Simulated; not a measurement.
# Fe3As3Mn3, r2SCAN: a self-consistent calculation at fixed positions

Program: an electronic-structure code (development build), plane waves with its own PAW datasets. The cell is a crystal's, with a point defect. It was generated, and needn't be a real material.

## Input

Lengths are in Å, energies in eV and positions fractional. Keys for the starting density, mixing and convergence are left out.

```yaml
crystal:
  lattice:
    - [6.126995, 0.001994, 0.016677]
    - [-3.061771, 5.34155, -0.025553]
    - [0.009437, -0.011248, 3.481136]
  atoms:
    - { symbol: Fe, position: [0.247539, 0.047214, 0.987302] }
    - { symbol: Fe, position: [0.734635, 0.767173, 0.996853] }
    - { symbol: Fe, position: [0.985003, 0.215476, 0.955149] }
    - { symbol: As, position: [0.329642, 0.701919, 0.01359] }
    - { symbol: Mn, position: [0.651877, 0.308044, 0.949959] }
    - { symbol: As, position: [5.3e-05, 0.984109, 0.482424] }
    - { symbol: Mn, position: [0.574707, 0.043277, 0.512576] }
    - { symbol: Mn, position: [0.441361, 0.391548, 0.541037] }
    - { symbol: As, position: [0.034795, 0.606724, 0.541489] }
kpoints:
  mp_grid: { grid: [4, 4, 5], shift: [0.0, 0.0, 0.0] }
magnetization:
  spin_polarized: false
scf:
  occupations: { method: gaussian, width: 0.0162 }
  lower_state_search: "off"
hamiltonian:
  pseudopotentials: { kind: paw }
  xc: r2scan
basis:
  ecutwfc: 500
```

## Result

- Free energy: -39754.6233 eV per cell, -4417.1804 eV per atom (its zero depends on the PAW datasets)
- Energy extrapolated to zero smearing: -39754.6220 eV per cell
- Valence electrons: 138
- k-points at the start of the run: 42
- Spin: not polarised

Electrons near each atom are the smooth valence density's integral over a sphere (radii in Å: Fe 1.40, As 1.40, Mn 1.40). The spheres may overlap, only waves up to 11 Å⁻¹ are summed, and the values aren't ionic charges.

| Atom | Electrons |
|---|---|
| Fe 1 | 16.75 |
| Fe 2 | 16.20 |
| Fe 3 | 16.30 |
| As 4 | 14.64 |
| Mn 5 | 15.46 |
| As 6 | 15.16 |
| Mn 7 | 14.95 |
| Mn 8 | 14.76 |
| As 9 | 14.38 |

Long-wave Fourier components of the smooth valence density, as the integral over the cell of the density times exp(-iG·r), in electrons:

| h k l | d, Å | Re | Im |
|---|---|---|---|
| 0 1 0 | 5.343 | 15.0 | -6.47 |
| 1 0 0 | 5.317 | 0.65 | -0.85 |
| 1 -1 0 | 5.314 | 4.66 | -6.64 |
| 0 0 1 | 3.481 | 14.8 | 12.7 |
| 1 1 0 | 3.080 | 10.1 | 3.75 |
| 1 -2 0 | 3.078 | 16.9 | 0.72 |
| 2 -1 0 | 3.063 | 4.19 | 11.6 |
| 0 1 -1 | 2.925 | -3.84 | 3.39 |
| 1 -1 1 | 2.922 | 5.66 | 5.62 |
| 1 0 1 | 2.914 | -3.12 | 1.17 |
| 1 0 -1 | 2.910 | 0.58 | 1.37 |
| 0 1 1 | 2.908 | 10.9 | -3.89 |
| 1 -1 -1 | 2.901 | 0.55 | 9.52 |
| 0 2 0 | 2.671 | -4.80 | -9.92 |

This state isn't known to be the ground state. Spin polarisation was switched off, and a magnetic state may lie much lower.
